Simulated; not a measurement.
# PC5O5, PBE: a self-consistent calculation at fixed positions

Program: an electronic-structure code (development build), plane waves with its own PAW datasets. The system is an isolated atom, molecule or cluster in a periodic box.

## Input

Lengths are in Å, energies in eV and positions fractional. Keys for the starting density, mixing and convergence are left out.

```yaml
crystal:
  lattice:
    - [14.183083, 0.0, 0.0]
    - [0.0, 13.498043, 0.0]
    - [0.0, 0.0, 13.921921]
  atoms:
    - { symbol: P, position: [0.497368617, 0.486414616, 0.53754662] }
    - { symbol: C, position: [0.519708997, 0.46523625, 0.412243936] }
    - { symbol: O, position: [0.528260658, 0.456816387, 0.328468653] }
    - { symbol: C, position: [0.440714387, 0.594029362, 0.573873589] }
    - { symbol: O, position: [0.400671528, 0.66121647, 0.605873328] }
    - { symbol: C, position: [0.545302774, 0.398106144, 0.618433622] }
    - { symbol: O, position: [0.568177679, 0.33878353, 0.671531347] }
    - { symbol: C, position: [0.60936796, 0.552019018, 0.543528477] }
    - { symbol: O, position: [0.677579636, 0.596081615, 0.546342677] }
    - { symbol: C, position: [0.390637887, 0.423021813, 0.531934306] }
    - { symbol: O, position: [0.322420364, 0.382107621, 0.521098639] }
kpoints:
  mp_grid: { grid: [1, 1, 1], shift: [0.0, 0.0, 0.0] }
magnetization:
  spin_polarized: true
scf:
  occupations: { method: fermi_dirac, width: 0.0213 }
hamiltonian:
  pseudopotentials: { kind: paw }
  xc: pbe
basis:
  ecutwfc: 420
```

## Result

- Free energy: -4833.4352 eV per cell, -439.4032 eV per atom (its zero depends on the PAW datasets)
- Energy extrapolated to zero smearing: -4833.4331 eV per cell
- Valence electrons: 55
- k-points at the start of the run: 1
- Spin: collinear
- Total spin moment of the cell: about 3.0 μB

Electrons near each atom are the smooth valence density's integral over a sphere (radii in Å: P 1.39, C 1.06, O 0.95). The spheres may overlap, only waves up to 11 Å⁻¹ are summed, and the values aren't ionic charges. The spin moments are the program's own, from other spheres that don't overlap.

| Atom | Electrons | Spin moment, μB |
|---|---|---|
| P 1 | 6.81 | 0.08 |
| C 2 | 4.84 | 0.10 |
| O 3 | 5.91 | 0.17 |
| C 4 | 5.00 | 0.05 |
| O 5 | 5.96 | 0.10 |
| C 6 | 5.07 | 0.05 |
| O 7 | 6.00 | 0.10 |
| C 8 | 5.03 | 0.04 |
| O 9 | 6.00 | 0.09 |
| C 10 | 5.18 | 0.02 |
| O 11 | 6.03 | 0.07 |

Long-wave Fourier components of the smooth valence density, as its integral over the cell times exp(-iG·r), in electrons:

| h k l | d, Å | Re | Im |
|---|---|---|---|
| 1 0 0 | 14.183 | -43.1 | 0.10 |
| 0 0 1 | 13.922 | -43.4 | 11.4 |
| 0 1 0 | 13.498 | -42.9 | -4.16 |
| 1 0 1 | 9.935 | 32.8 | -6.63 |
| 1 0 -1 | 9.935 | 32.7 | 9.49 |
| 1 1 0 | 9.778 | 32.3 | 2.95 |
| 1 -1 0 | 9.778 | 35.6 | -5.26 |
| 0 1 1 | 9.691 | 34.1 | -4.45 |
| 0 1 -1 | 9.691 | 34.7 | 7.00 |
| 1 1 1 | 8.002 | -23.1 | 4.48 |
| 1 1 -1 | 8.002 | -22.4 | -7.08 |
| 1 -1 1 | 8.002 | -29.7 | 2.38 |
| 1 -1 -1 | 8.002 | -29.8 | 0.10 |
| 2 0 0 | 7.091 | 18.3 | -1.10 |

This state isn't known to be the ground state.
